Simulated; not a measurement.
# SrTiO3, HSE06: a self-consistent calculation at fixed positions

Program: an electronic-structure code (development build), plane waves with its own PAW datasets. The cell matches entry 1512124 of the Crystallography Open Database, at 1.047 times its volume per atom.

## Input

Lengths are in Å, energies in eV and positions fractional. Keys for the starting density, mixing and convergence are left out.

```yaml
crystal:
  lattice:
    - [3.95967, 0.0, 0.0]
    - [0.0, 3.95967, 0.0]
    - [0.0, 0.0, 3.95967]
  atoms:
    - { symbol: Sr, position: [0.0, 0.0, 0.0] }
    - { symbol: Ti, position: [0.5, 0.5, 0.5], spin: 1.0 }
    - { symbol: O, position: [0.0, 0.5, 0.5] }
    - { symbol: O, position: [0.5, 0.0, 0.5] }
    - { symbol: O, position: [0.5, 0.5, 0.0] }
kpoints:
  mp_grid: { grid: [3, 3, 3], shift: [0, 0, 0] }
magnetization:
  spin_polarized: true
scf:
  occupations: { method: fermi_dirac, width: 0.0647 }
hamiltonian:
  pseudopotentials: { kind: paw }
  xc: hse06
basis:
  ecutwfc: 420
```

## Result

The hybrid ran on the mesh above. Its free energy and density were then corrected to a 5×5×5 mesh, by adding the change that a PBE run showed between the two meshes.

- Free energy: -7756.1349 eV per cell, -1551.2270 eV per atom (its zero depends on the PAW datasets)
- Valence electrons: 40
- k-points at the start of the run: 4
- Spin: collinear, with every site's spin moment under 0.01 μB

Electrons near each atom are the smooth valence density's integral over a sphere (radii in Å: Sr 1.40, Ti 1.40, O 0.95). The spheres may overlap, only waves up to 11 Å⁻¹ are summed, and the values aren't ionic charges.

| Atom | Electrons |
|---|---|
| Sr 1 | 8.01 |
| Ti 2 | 11.74 |
| O 3 | 5.75 |
| O 4 | 5.75 |
| O 5 | 5.75 |

Long-wave Fourier components of the smooth valence density, as its integral over the cell times exp(-iG·r), in electrons:

| h k l | d, Å | Re | Im |
|---|---|---|---|
| 0 0 1 | 3.960 | -7.60 | 0.00 |
| 0 1 0 | 3.960 | -7.60 | 0.00 |
| 1 0 0 | 3.960 | -7.60 | 0.00 |
| 0 1 1 | 2.800 | 6.58 | 0.00 |
| 0 1 -1 | 2.800 | 6.58 | 0.00 |
| 1 0 1 | 2.800 | 6.58 | 0.00 |
| 1 0 -1 | 2.800 | 6.58 | 0.00 |
| 1 1 0 | 2.800 | 6.58 | 0.00 |
| 1 -1 0 | 2.800 | 6.58 | 0.00 |
| 1 1 1 | 2.286 | 8.40 | 0.00 |
| 1 1 -1 | 2.286 | 8.40 | 0.00 |
| 1 -1 1 | 2.286 | 8.40 | 0.00 |
| 1 -1 -1 | 2.286 | 8.40 | 0.00 |
| 0 0 2 | 1.980 | 15.9 | 0.00 |

This state isn't known to be the ground state. A hybrid can settle in a wrong state on a partly filled d or f shell, so these values are doubtful.
